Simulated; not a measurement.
# Rh4Ge4Be4, PBE: a self-consistent calculation at fixed positions

Program: an electronic-structure code (development build), plane waves with its own PAW datasets. The cell is a known structure type with other elements put in, then strained and with its atoms displaced. It was generated, and needn't be a real material.

## Input

Lengths are in Å, energies in eV and positions fractional. Keys for the starting density, mixing and convergence are left out.

```yaml
crystal:
  lattice:
    - [5.855578, 0.004398, 0.054037]
    - [0.002582, 3.623358, 0.031542]
    - [0.061724, 0.061373, 6.870174]
  atoms:
    - { symbol: Rh, position: [0.14837, 0.220921, 0.559057] }
    - { symbol: Rh, position: [0.327216, 0.795191, 0.03421] }
    - { symbol: Rh, position: [0.642624, 0.207455, 0.974554] }
    - { symbol: Rh, position: [0.860413, 0.69292, 0.449154] }
    - { symbol: Ge, position: [0.755237, 0.25073, 0.628501] }
    - { symbol: Ge, position: [0.724581, 0.699274, 0.142641] }
    - { symbol: Ge, position: [0.246168, 0.223844, 0.844369] }
    - { symbol: Ge, position: [0.2842, 0.786689, 0.356671] }
    - { symbol: Be, position: [0.035544, 0.268234, 0.199214] }
    - { symbol: Be, position: [0.452978, 0.745776, 0.653828] }
    - { symbol: Be, position: [0.477599, 0.326713, 0.319295] }
    - { symbol: Be, position: [0.954479, 0.767048, 0.873196] }
kpoints:
  mp_grid: { grid: [3, 5, 3], shift: [0.5, 0.0, 0.5] }
magnetization:
  spin_polarized: false
scf:
  occupations: { method: fermi_dirac }
  lower_state_search: "off"
hamiltonian:
  pseudopotentials: { kind: paw }
  xc: pbe
basis:
  ecutwfc: 420
```

## Result

- Free energy: -43157.7538 eV per cell, -3596.4795 eV per atom (its zero depends on the PAW datasets)
- Energy extrapolated to zero smearing: -43157.6929 eV per cell
- Valence electrons: 132
- k-points at the start of the run: 23
- Spin: not polarised

Electrons near each atom are the smooth valence density's integral over a sphere (radii in Å: Rh 1.40, Ge 1.40, Be 1.31). The spheres may overlap, only waves up to 11 Å⁻¹ are summed, and the values aren't ionic charges.

| Atom | Electrons |
|---|---|
| Rh 1 | 17.17 |
| Rh 2 | 17.15 |
| Rh 3 | 16.97 |
| Rh 4 | 17.01 |
| Ge 5 | 13.87 |
| Ge 6 | 14.09 |
| Ge 7 | 14.40 |
| Ge 8 | 13.99 |
| Be 9 | 1.81 |
| Be 10 | 1.91 |
| Be 11 | 2.29 |
| Be 12 | 1.89 |

Long-wave Fourier components of the smooth valence density, as its integral over the cell times exp(-iG·r), in electrons:

| h k l | d, Å | Re | Im |
|---|---|---|---|
| 0 0 1 | 6.869 | -0.34 | -0.77 |
| 1 0 0 | 5.855 | -1.80 | -2.47 |
| 1 0 1 | 4.496 | -24.1 | 3.07 |
| 1 0 -1 | 4.416 | -31.9 | -4.87 |
| 0 1 0 | 3.623 | 4.97 | -1.20 |
| 0 0 2 | 3.434 | 30.1 | -2.75 |
| 0 1 1 | 3.228 | 45.8 | 5.85 |
| 0 1 -1 | 3.181 | -34.1 | -2.67 |
| 1 1 0 | 3.083 | -3.07 | -14.2 |
| 1 -1 0 | 3.079 | -5.26 | -9.60 |
| 1 0 2 | 2.986 | 19.6 | 2.48 |
| 1 0 -2 | 2.939 | -19.2 | 3.69 |
| 2 0 0 | 2.927 | -48.4 | 0.35 |
| 1 1 1 | 2.838 | 2.71 | 3.32 |

This state isn't known to be the ground state.
